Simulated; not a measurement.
# Ir2Sb2Pt8, a composed functional: a self-consistent calculation at fixed positions

Program: an electronic-structure code (development build), plane waves with its own PAW datasets. The cell is a known structure type with other elements put in, at an estimated volume. It was generated, and needn't be a real material.

## Input

Lengths are in Å, energies in eV and positions fractional. Keys for the starting density, mixing and convergence are left out.

```yaml
crystal:
  lattice:
    - [0.0, 5.15857241, 0.0]
    - [5.76490322, 0.0, 0.0]
    - [-1.67772053, 2.57928621, -6.13488794]
  atoms:
    - { symbol: Ir, position: [0.7625, 0.75, 0.5] }
    - { symbol: Ir, position: [0.2375, 0.25, 0.5] }
    - { symbol: Sb, position: [0.0, 0.0, 0.0] }
    - { symbol: Sb, position: [0.5, 0.5, 0.0] }
    - { symbol: Pt, position: [0.996, 0.966, 0.69] }
    - { symbol: Pt, position: [0.186, 0.534, 0.31] }
    - { symbol: Pt, position: [0.004, 0.034, 0.31] }
    - { symbol: Pt, position: [0.814, 0.466, 0.69] }
    - { symbol: Pt, position: [0.354, 0.178, 0.876] }
    - { symbol: Pt, position: [0.73, 0.322, 0.124] }
    - { symbol: Pt, position: [0.646, 0.822, 0.124] }
    - { symbol: Pt, position: [0.27, 0.678, 0.876] }
kpoints:
  mp_grid: { grid: [4, 3, 3], shift: [0.0, 0.5, 0.5] }
magnetization:
  spin_polarized: false
scf:
  occupations: { method: cold, width: 0.1868 }
  lower_state_search: "off"
hamiltonian:
  pseudopotentials: { kind: paw }
  xc: { exchange: r2scan, correlation: pbesol }
basis:
  ecutwfc: 500
```

## Result

- Free energy: -137304.2728 eV per cell, -11442.0227 eV per atom (its zero depends on the PAW datasets)
- Energy extrapolated to zero smearing: -137304.2708 eV per cell
- Valence electrons: 208
- k-points at the start of the run: 19
- Spin: not polarised

Electrons near each atom are the smooth valence density's integral over a sphere (radii in Å: Ir 1.40, Sb 1.40, Pt 1.40). The spheres may overlap, only waves up to 11 Å⁻¹ are summed, and the values aren't ionic charges.

| Atom | Electrons |
|---|---|
| Ir 1 | 16.69 |
| Ir 2 | 16.69 |
| Sb 3 | 16.96 |
| Sb 4 | 16.96 |
| Pt 5 | 18.01 |
| Pt 6 | 18.01 |
| Pt 7 | 18.01 |
| Pt 8 | 18.01 |
| Pt 9 | 18.00 |
| Pt 10 | 18.00 |
| Pt 11 | 18.00 |
| Pt 12 | 18.00 |

Long-wave Fourier components of the smooth valence density, as its integral over the cell times exp(-iG·r), in electrons:

| h k l | d, Å | Re | Im |
|---|---|---|---|
| 0 0 1 | 6.135 | 17.9 | 0.00 |
| 1 0 0 | 4.755 | 21.2 | 0.00 |
| 1 0 1 | 4.755 | -21.2 | 0.00 |
| 1 1 0 | 3.812 | 16.6 | 0.00 |
| 1 -1 1 | 3.812 | 16.6 | 0.00 |
| 1 1 1 | 3.444 | 42.5 | 0.00 |
| 1 -1 0 | 3.444 | 42.5 | 0.00 |
| 1 0 -1 | 3.205 | -34.2 | 0.00 |
| 1 0 2 | 3.205 | 34.2 | 0.00 |
| 0 0 2 | 3.067 | 6.67 | 0.00 |
| 1 1 -1 | 3.064 | 24.0 | 0.00 |
| 1 -1 2 | 3.064 | 24.0 | 0.00 |
| 0 2 -1 | 2.828 | -3.09 | 0.00 |
| 0 2 0 | 2.780 | 9.88 | 0.00 |

This state isn't known to be the ground state.
